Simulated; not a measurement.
# Mn2, r2SCAN: a self-consistent calculation at fixed positions

Program: an electronic-structure code (development build), plane waves with its own PAW datasets. The cell is a crystal's, with a point defect. It was generated, and needn't be a real material.

## Input

Lengths are in Å, energies in eV and positions fractional. Keys for the starting density, mixing and convergence are left out.

```yaml
crystal:
  lattice:
    - [3.928226, 0.035921, -0.003831]
    - [0.035921, 3.943947, 0.00781]
    - [-0.002523, 0.005145, 2.565246]
  atoms:
    - { symbol: Mn, position: [0.963464, 0.506235, 0.52104] }
    - { symbol: Mn, position: [0.497619, 0.002086, 0.512581] }
kpoints:
  mp_grid: { grid: [5, 5, 7], shift: [0.0, 0.5, 0.5] }
magnetization:
  spin_polarized: false
scf:
  occupations: { method: fermi_dirac }
  lower_state_search: "off"
hamiltonian:
  pseudopotentials: { kind: paw }
  xc: r2scan
basis:
  ecutwfc: 500
```

## Result

- Free energy: -7802.0074 eV per cell, -3901.0037 eV per atom (its zero depends on the PAW datasets)
- Energy extrapolated to zero smearing: -7801.9058 eV per cell
- Valence electrons: 30
- k-points at the start of the run: 88
- Spin: not polarised

Electrons near each atom are the smooth valence density's integral over a sphere (radii in Å: Mn 1.40). The spheres may overlap, only waves up to 11 Å⁻¹ are summed, and the values aren't ionic charges.

| Atom | Electrons |
|---|---|
| Mn 1 | 14.07 |
| Mn 2 | 14.07 |

Long-wave Fourier components of the smooth valence density, as its integral over the cell times exp(-iG·r), in electrons:

| h k l | d, Å | Re | Im |
|---|---|---|---|
| 0 1 0 | 3.943 | 0.01 | 0.32 |
| 1 0 0 | 3.928 | -0.32 | 2.56 |
| 1 1 0 | 2.809 | -19.6 | -1.89 |
| 1 -1 0 | 2.758 | -19.1 | -2.86 |
| 0 0 1 | 2.565 | -18.4 | 1.95 |
| 0 1 1 | 2.154 | -0.08 | -0.63 |
| 1 0 -1 | 2.150 | 0.49 | -2.13 |
| 0 1 -1 | 2.146 | -0.02 | 0.21 |
| 1 0 1 | 2.146 | 0.02 | -1.34 |
| 0 2 0 | 1.972 | 14.8 | -0.77 |
| 2 0 0 | 1.964 | 14.0 | 3.48 |
| 1 1 1 | 1.895 | 14.1 | -0.13 |
| 1 1 -1 | 1.893 | 13.8 | 2.81 |
| 1 -1 -1 | 1.882 | 13.4 | 3.49 |

This state isn't known to be the ground state.
